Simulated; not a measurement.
# K4P4Na2In2, PBE: a self-consistent calculation at fixed positions

Program: an electronic-structure code (development build), plane waves with its own PAW datasets. The cell is disordered. It was generated, and needn't be a real material.

## Input

Lengths are in Å, energies in eV and positions fractional. Keys for the starting density, mixing and convergence are left out.

```yaml
crystal:
  lattice:
    - [7.50905, -1.203858, -0.446682]
    - [1.625152, 6.751942, -0.15299]
    - [-1.133364, -0.701887, 6.557278]
  atoms:
    - { symbol: K, position: [0.163794, 0.039692, 0.594553] }
    - { symbol: K, position: [0.54227, 0.189414, 0.275884] }
    - { symbol: K, position: [0.063773, 0.492893, 0.359321] }
    - { symbol: K, position: [0.660784, 0.616382, 0.972262] }
    - { symbol: P, position: [0.2199, 0.425686, 0.926613] }
    - { symbol: P, position: [0.83823, 0.310736, 0.692906] }
    - { symbol: P, position: [0.399567, 0.380405, 0.647714] }
    - { symbol: P, position: [0.446341, 0.712468, 0.550994] }
    - { symbol: Na, position: [0.616043, 0.056079, 0.796141] }
    - { symbol: Na, position: [0.276589, 0.799169, 0.153056] }
    - { symbol: In, position: [0.746428, 0.805986, 0.449678] }
    - { symbol: In, position: [0.001812, 0.110394, 0.012043] }
kpoints:
  mp_grid: { grid: [3, 3, 3], shift: [0.5, 0.0, 0.5] }
magnetization:
  spin_polarized: false
scf:
  occupations: { method: fermi_dirac }
  lower_state_search: "off"
hamiltonian:
  pseudopotentials: { kind: paw }
  xc: pbe
basis:
  ecutwfc: 420
```

## Result

- Free energy: -23341.6716 eV per cell, -1945.1393 eV per atom (its zero depends on the PAW datasets)
- Energy extrapolated to zero smearing: -23341.5900 eV per cell
- Valence electrons: 100
- k-points at the start of the run: 14
- Spin: not polarised

Electrons near each atom are the smooth valence density's integral over a sphere (radii in Å: K 1.40, P 1.39, Na 1.40, In 1.40). The spheres may overlap, only waves up to 11 Å⁻¹ are summed, and the values aren't ionic charges.

| Atom | Electrons |
|---|---|
| K 1 | 7.93 |
| K 2 | 7.88 |
| K 3 | 7.90 |
| K 4 | 7.91 |
| P 5 | 4.17 |
| P 6 | 4.15 |
| P 7 | 4.29 |
| P 8 | 4.33 |
| Na 9 | 8.38 |
| Na 10 | 8.33 |
| In 11 | 11.44 |
| In 12 | 11.41 |

Long-wave Fourier components of the smooth valence density, as its integral over the cell times exp(-iG·r), in electrons:

| h k l | d, Å | Re | Im |
|---|---|---|---|
| 1 0 0 | 7.444 | -1.08 | 3.25 |
| 0 1 0 | 6.846 | 10.6 | -0.37 |
| 0 0 1 | 6.471 | -1.65 | -0.70 |
| 1 0 -1 | 5.448 | 9.05 | 0.92 |
| 1 1 0 | 5.159 | -2.55 | -3.92 |
| 0 1 -1 | 5.102 | -8.31 | -11.4 |
| 1 -1 0 | 4.927 | 4.58 | 9.85 |
| 1 1 -1 | 4.641 | 12.3 | -11.3 |
| 1 0 1 | 4.465 | -2.31 | -5.81 |
| 0 1 1 | 4.384 | 10.1 | -2.60 |
| 1 -1 -1 | 3.964 | 3.75 | -3.81 |
| 1 -1 1 | 3.878 | -4.47 | 10.7 |
| 2 0 0 | 3.722 | -2.94 | -17.6 |
| 1 1 1 | 3.616 | 18.0 | -7.71 |

This state isn't known to be the ground state.
